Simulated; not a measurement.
# Pd6Br6Ca3, r2SCAN: a self-consistent calculation at fixed positions

Program: an electronic-structure code (development build), plane waves with its own PAW datasets. The cell is a known structure type with other elements put in, at an estimated volume. It was generated, and needn't be a real material.

## Input

Lengths are in Å, energies in eV and positions fractional. Keys for the starting density, mixing and convergence are left out.

```yaml
crystal:
  lattice:
    - [7.29183773, 0.0, 0.0]
    - [-3.64591886, 6.31491853, 0.0]
    - [0.0, 0.0, 7.75626508]
  atoms:
    - { symbol: Pd, position: [0.135, 0.0, 0.1667] }
    - { symbol: Pd, position: [0.0, 0.135, 0.83337] }
    - { symbol: Pd, position: [0.865, 0.865, 0.50003] }
    - { symbol: Pd, position: [0.5198, 0.0, 0.6667] }
    - { symbol: Pd, position: [0.0, 0.5198, 0.33337] }
    - { symbol: Pd, position: [0.4802, 0.4802, 3.0e-05] }
    - { symbol: Br, position: [0.2279, 0.8875, 0.4581] }
    - { symbol: Br, position: [0.1125, 0.3404, 0.12477] }
    - { symbol: Br, position: [0.6596, 0.7721, 0.79143] }
    - { symbol: Br, position: [0.8875, 0.2279, 0.5419] }
    - { symbol: Br, position: [0.3404, 0.1125, 0.87523] }
    - { symbol: Br, position: [0.7721, 0.6596, 0.20857] }
    - { symbol: Ca, position: [0.6034, 0.0, 0.1667] }
    - { symbol: Ca, position: [0.0, 0.6034, 0.83337] }
    - { symbol: Ca, position: [0.3966, 0.3966, 0.50003] }
kpoints:
  mp_grid: { grid: [3, 3, 3], shift: [0.0, 0.0, 0.0] }
magnetization:
  spin_polarized: false
scf:
  occupations: { method: cold, width: 0.0784 }
  lower_state_search: "off"
hamiltonian:
  pseudopotentials: { kind: paw }
  xc: r2scan
basis:
  ecutwfc: 500
```

## Result

- Free energy: -64142.6621 eV per cell, -4276.1775 eV per atom (its zero depends on the PAW datasets)
- Energy extrapolated to zero smearing: -64142.6613 eV per cell
- Valence electrons: 180
- k-points at the start of the run: 8
- Spin: not polarised

Electrons near each atom are the smooth valence density's integral over a sphere (radii in Å: Pd 1.40, Br 1.40, Ca 1.40). The spheres may overlap, only waves up to 11 Å⁻¹ are summed, and the values aren't ionic charges.

| Atom | Electrons |
|---|---|
| Pd 1 | 17.34 |
| Pd 2 | 17.34 |
| Pd 3 | 17.34 |
| Pd 4 | 17.45 |
| Pd 5 | 17.45 |
| Pd 6 | 17.46 |
| Br 7 | 6.32 |
| Br 8 | 6.32 |
| Br 9 | 6.32 |
| Br 10 | 6.32 |
| Br 11 | 6.32 |
| Br 12 | 6.32 |
| Ca 13 | 8.21 |
| Ca 14 | 8.21 |
| Ca 15 | 8.21 |

Long-wave Fourier components of the smooth valence density, as its integral over the cell times exp(-iG·r), in electrons:

| h k l | d, Å | Re | Im |
|---|---|---|---|
| 0 1 0 | 6.315 | 21.0 | 0.00 |
| 1 -1 0 | 6.315 | 21.0 | 0.00 |
| 1 0 0 | 6.315 | 21.0 | 0.00 |
| 0 1 1 | 4.897 | -1.61 | 2.79 |
| 0 1 -1 | 4.897 | -18.3 | -31.7 |
| 1 0 1 | 4.897 | -18.3 | -31.7 |
| 1 0 -1 | 4.897 | -1.61 | 2.80 |
| 1 -1 1 | 4.897 | 3.23 | 0.00 |
| 1 -1 -1 | 4.897 | 36.6 | 0.01 |
| 1 -2 0 | 3.646 | -14.5 | 2.93 |
| 1 1 0 | 3.646 | -14.5 | 2.93 |
| 2 -1 0 | 3.646 | -14.5 | -2.93 |
| 0 1 2 | 3.305 | -16.1 | -27.8 |
| 0 1 -2 | 3.305 | -16.4 | 28.4 |

This state isn't known to be the ground state.
